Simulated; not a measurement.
# ThSe, PBE: a self-consistent calculation at fixed positions

Program: an electronic-structure code (development build), plane waves with its own PAW datasets. The cell is a known structure type with other elements put in, at an estimated volume. It was generated, and needn't be a real material.

## Input

Lengths are in Å, energies in eV and positions fractional. Keys for the starting density, mixing and convergence are left out.

```yaml
crystal:
  lattice:
    - [0.0, 2.915672, 2.915672]
    - [2.915672, 0.0, 2.915672]
    - [2.915672, 2.915672, 0.0]
  atoms:
    - { symbol: Th, position: [0.0, 0.0, 0.0] }
    - { symbol: Se, position: [0.5, 0.5, 0.5] }
kpoints:
  mp_grid: { grid: [5, 5, 5], shift: [0.0, 0.0, 0.0] }
magnetization:
  spin_polarized: false
scf:
  occupations: { method: fermi_dirac }
  lower_state_search: "off"
hamiltonian:
  pseudopotentials: { kind: paw }
  xc: pbe
basis:
  ecutwfc: 420
```

## Result

- Free energy: -18705.7588 eV per cell, -9352.8794 eV per atom (its zero depends on the PAW datasets)
- Energy extrapolated to zero smearing: -18705.7255 eV per cell
- Valence electrons: 28
- k-points at the start of the run: 10
- Spin: not polarised

Electrons near each atom are the smooth valence density's integral over a sphere (radii in Å: Th 1.40, Se 1.40). The spheres may overlap, only waves up to 11 Å⁻¹ are summed, and the values aren't ionic charges.

| Atom | Electrons |
|---|---|
| Th 1 | 8.68 |
| Se 2 | 15.39 |

Long-wave Fourier components of the smooth valence density, as its integral over the cell times exp(-iG·r), in electrons:

| h k l | d, Å | Re | Im |
|---|---|---|---|
| 1 1 1 | 3.367 | -6.94 | 0.00 |
| 0 0 1 | 3.367 | -6.94 | 0.00 |
| 0 1 0 | 3.367 | -6.94 | 0.00 |
| 1 0 0 | 3.367 | -6.94 | 0.00 |
| 0 1 1 | 2.916 | 14.3 | 0.00 |
| 1 0 1 | 2.916 | 14.3 | 0.00 |
| 1 1 0 | 2.916 | 14.3 | 0.00 |
| 1 1 2 | 2.062 | 9.26 | 0.00 |
| 1 2 1 | 2.062 | 9.26 | 0.00 |
| 1 -1 0 | 2.062 | 9.26 | 0.00 |
| 2 1 1 | 2.062 | 9.26 | 0.00 |
| 0 1 -1 | 2.062 | 9.26 | 0.00 |
| 1 0 -1 | 2.062 | 9.26 | 0.00 |
| 1 -1 1 | 1.758 | -6.33 | 0.00 |

This state isn't known to be the ground state.
